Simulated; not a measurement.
# Sb2Na2Ti2O, PBE +U: a self-consistent calculation at fixed positions

Program: an electronic-structure code (development build), plane waves with its own PAW datasets. The cell is strained, with displaced atoms. It was generated, and needn't be a real material.

## Input

Lengths are in Å, energies in eV and positions fractional. Keys for the starting density, mixing and convergence are left out.

```yaml
crystal:
  lattice:
    - [0.023088, 4.270694, -0.013074]
    - [4.189312, 0.023088, 0.025556]
    - [2.05525, 2.172956, -8.668868]
  atoms:
    - { symbol: Sb, position: [0.123534, 0.104981, 0.752493] }
    - { symbol: Sb, position: [0.879204, 0.898657, 0.244902] }
    - { symbol: Na, position: [0.314185, 0.315209, 0.367619] }
    - { symbol: Na, position: [0.696683, 0.686661, 0.631106] }
    - { symbol: Ti, position: [0.514324, 0.016361, 0.990288] }
    - { symbol: Ti, position: [0.029884, 0.491812, 0.997376] }
    - { symbol: O, position: [0.499674, 0.494215, 0.99773] }
kpoints:
  mp_grid: { grid: [4, 5, 2], shift: [0.0, 0.5, 0.5] }
magnetization:
  spin_polarized: true
scf:
  occupations: { method: gaussian, width: 0.0964 }
hamiltonian:
  pseudopotentials: { kind: paw }
  xc: pbe
  hubbard:
    projectors: all-electron-ortho-atomic
    sites: [{ species: Ti, l: d, u_eff: 6.56 }]
basis:
  ecutwfc: 420
```

## Result

- Free energy: -21504.4234 eV per cell, -3072.0605 eV per atom (its zero depends on the PAW datasets)
- Energy extrapolated to zero smearing: -21504.4172 eV per cell
- Valence electrons: 78
- k-points at the start of the run: 20
- Spin: collinear
- Total spin moment of the cell: about -0.8 μB

Electrons near each atom are the smooth valence density's integral over a sphere (radii in Å: Sb 1.40, Na 1.40, Ti 1.40, O 0.95). The spheres may overlap, only waves up to 11 Å⁻¹ are summed, and the values aren't ionic charges. The spin moments are the program's own, from other spheres that don't overlap.

| Atom | Electrons | Spin moment, μB |
|---|---|---|
| Sb 1 | 13.24 | -0.09 |
| Sb 2 | 13.20 | -0.06 |
| Na 3 | 8.26 | -0.01 |
| Na 4 | 8.26 | -0.01 |
| Ti 5 | 10.94 | -1.24 |
| Ti 6 | 10.82 | 0.97 |
| O 7 | 5.78 | -0.02 |

Long-wave Fourier components of the smooth valence density, as its integral over the cell times exp(-iG·r), in electrons:

| h k l | d, Å | Re | Im |
|---|---|---|---|
| 0 0 1 | 8.675 | 17.2 | 0.91 |
| 0 0 2 | 4.337 | -0.75 | 1.19 |
| 1 0 1 | 4.153 | 3.92 | -1.16 |
| 1 0 0 | 4.141 | 5.31 | -0.84 |
| 0 1 0 | 4.083 | 6.72 | -1.75 |
| 0 1 1 | 4.061 | 2.58 | -1.25 |
| 1 0 2 | 3.446 | -5.19 | -2.11 |
| 1 0 -1 | 3.425 | -5.34 | -0.64 |
| 0 1 -1 | 3.412 | -3.23 | -1.62 |
| 0 1 2 | 3.373 | -6.49 | -0.85 |
| 1 1 1 | 3.007 | 21.0 | 1.41 |
| 1 -1 0 | 2.974 | 21.1 | 1.14 |
| 0 0 3 | 2.892 | 27.7 | 1.94 |
| 1 1 0 | 2.845 | -16.1 | 2.80 |

This state isn't known to be the ground state.
